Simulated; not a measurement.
# Tl3Dy3Mg3, PBEsol: a self-consistent calculation at fixed positions

Program: an electronic-structure code (development build), plane waves with its own PAW datasets. The cell is a slab in vacuum. It was generated, and needn't be a real material.

## Input

Lengths are in Å, energies in eV and positions fractional. Keys for the starting density, mixing and convergence are left out.

```yaml
crystal:
  lattice:
    - [7.543458, 0.0, 0.0]
    - [0.056887, 4.557593, 0.0]
    - [0.0, 0.0, 17.184072]
  atoms:
    - { symbol: Tl, position: [0.547889, 0.503758, 0.165482] }
    - { symbol: Tl, position: [0.062598, 0.506065, 0.291672] }
    - { symbol: Dy, position: [0.789379, 0.008074, 0.254576] }
    - { symbol: Dy, position: [0.273019, 0.005483, 0.207732] }
    - { symbol: Dy, position: [0.632122, 0.011164, 0.043937] }
    - { symbol: Tl, position: [0.064422, 0.981684, 0.045518] }
    - { symbol: Mg, position: [0.938722, 0.474395, 0.139472] }
    - { symbol: Mg, position: [0.450712, 0.493909, 0.336229] }
    - { symbol: Mg, position: [0.291381, 0.538114, 0.047259] }
kpoints:
  mp_grid: { grid: [3, 4, 1], shift: [0.0, 0.0, 0.0] }
magnetization:
  spin_polarized: false
scf:
  occupations: { method: gaussian, width: 0.1877 }
  lower_state_search: "off"
hamiltonian:
  pseudopotentials: { kind: paw }
  xc: pbesol
basis:
  ecutwfc: 420
```

## Result

- Free energy: -71100.4983 eV per cell, -7900.0554 eV per atom (its zero depends on the PAW datasets)
- Energy extrapolated to zero smearing: -71099.6126 eV per cell
- Valence electrons: 129
- k-points at the start of the run: 7
- Spin: not polarised

Electrons near each atom are the smooth valence density's integral over a sphere (radii in Å: Tl 1.40, Dy 1.40, Mg 1.40). The spheres may overlap, only waves up to 11 Å⁻¹ are summed, and the values aren't ionic charges.

| Atom | Electrons |
|---|---|
| Tl 1 | 11.52 |
| Tl 2 | 11.43 |
| Dy 3 | 17.86 |
| Dy 4 | 17.89 |
| Dy 5 | 17.84 |
| Tl 6 | 11.42 |
| Mg 7 | 9.01 |
| Mg 8 | 8.75 |
| Mg 9 | 8.96 |

Long-wave Fourier components of the smooth valence density, as its integral over the cell times exp(-iG·r), in electrons:

| h k l | d, Å | Re | Im |
|---|---|---|---|
| 0 0 1 | 17.184 | 49.4 | -89.7 |
| 0 0 2 | 8.592 | -23.3 | -35.4 |
| 1 0 0 | 7.543 | -2.53 | -0.91 |
| 1 0 1 | 6.907 | -3.98 | 0.60 |
| 1 0 -1 | 6.907 | -1.91 | 1.94 |
| 0 0 3 | 5.728 | 11.1 | 3.95 |
| 1 0 2 | 5.668 | -5.81 | 3.02 |
| 1 0 -2 | 5.668 | -7.10 | -1.37 |
| 1 0 3 | 4.562 | -0.37 | 10.4 |
| 1 0 -3 | 4.562 | 1.04 | -6.28 |
| 0 1 0 | 4.558 | 13.3 | -0.42 |
| 0 1 1 | 4.405 | 15.2 | -3.68 |
| 0 1 -1 | 4.405 | 18.2 | 5.84 |
| 0 0 4 | 4.296 | 24.4 | -22.2 |

This state isn't known to be the ground state.
